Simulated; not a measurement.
# Hg2Gd2Cs2Se6, PBE: a self-consistent calculation at fixed positions

Program: an electronic-structure code (development build), plane waves with its own PAW datasets. The cell is strained, with displaced atoms. It was generated, and needn't be a real material.

## Input

Lengths are in Å, energies in eV and positions fractional. Keys for the starting density, mixing and convergence are left out.

```yaml
crystal:
  lattice:
    - [4.099601, -0.11428, 0.051991]
    - [2.261885, -7.970724, 0.023178]
    - [-0.13508, -0.003944, -11.381373]
  atoms:
    - { symbol: Hg, position: [0.471672, 0.071662, 0.751659] }
    - { symbol: Hg, position: [0.55253, 0.907189, 0.244145] }
    - { symbol: Gd, position: [0.942717, 0.010568, 0.996078] }
    - { symbol: Gd, position: [0.965698, 0.015965, 0.532205] }
    - { symbol: Cs, position: [0.664316, 0.539439, 0.749014] }
    - { symbol: Cs, position: [0.249707, 0.49836, 0.265558] }
    - { symbol: Se, position: [0.329329, 0.24741, 0.962127] }
    - { symbol: Se, position: [0.590724, 0.746311, 0.441565] }
    - { symbol: Se, position: [0.645437, 0.738043, 0.058308] }
    - { symbol: Se, position: [0.371201, 0.225155, 0.549669] }
    - { symbol: Se, position: [0.065739, 0.88753, 0.757056] }
    - { symbol: Se, position: [0.911247, 0.097404, 0.240731] }
kpoints:
  mp_grid: { grid: [5, 3, 2], shift: [0.5, 0.0, 0.0] }
magnetization:
  spin_polarized: false
scf:
  occupations: { method: fermi_dirac }
  lower_state_search: "off"
hamiltonian:
  pseudopotentials: { kind: paw }
  xc: pbe
basis:
  ecutwfc: 420
```

## Result

- Free energy: -90445.5555 eV per cell, -7537.1296 eV per atom (its zero depends on the PAW datasets)
- Energy extrapolated to zero smearing: -90444.6948 eV per cell
- Valence electrons: 190
- k-points at the start of the run: 16
- Spin: not polarised

Electrons near each atom are the smooth valence density's integral over a sphere (radii in Å: Hg 1.40, Gd 1.40, Cs 1.40, Se 1.40). The spheres may overlap, only waves up to 11 Å⁻¹ are summed, and the values aren't ionic charges.

| Atom | Electrons |
|---|---|
| Hg 1 | 18.78 |
| Hg 2 | 18.81 |
| Gd 3 | 15.84 |
| Gd 4 | 15.94 |
| Cs 5 | 6.70 |
| Cs 6 | 6.70 |
| Se 7 | 15.03 |
| Se 8 | 15.00 |
| Se 9 | 15.04 |
| Se 10 | 15.19 |
| Se 11 | 15.27 |
| Se 12 | 15.14 |

Long-wave Fourier components of the smooth valence density, as its integral over the cell times exp(-iG·r), in electrons:

| h k l | d, Å | Re | Im |
|---|---|---|---|
| 0 0 1 | 11.379 | 2.33 | 1.11 |
| 0 1 0 | 7.905 | 74.7 | 2.49 |
| 0 1 1 | 6.497 | 17.0 | 5.45 |
| 0 1 -1 | 6.487 | -16.4 | -5.13 |
| 0 0 2 | 5.689 | -0.96 | -7.11 |
| 0 1 2 | 4.621 | -14.1 | -16.5 |
| 0 1 -2 | 4.614 | -8.14 | -1.53 |
| 1 1 0 | 4.017 | -15.8 | 2.44 |
| 0 2 0 | 3.952 | 5.20 | -10.5 |
| 1 0 0 | 3.912 | -17.7 | 6.97 |
| 1 1 -1 | 3.816 | 10.9 | -0.68 |
| 0 0 3 | 3.793 | -0.28 | 3.82 |
| 1 1 1 | 3.760 | -17.2 | 6.35 |
| 0 2 1 | 3.736 | 3.78 | 8.64 |

This state isn't known to be the ground state.
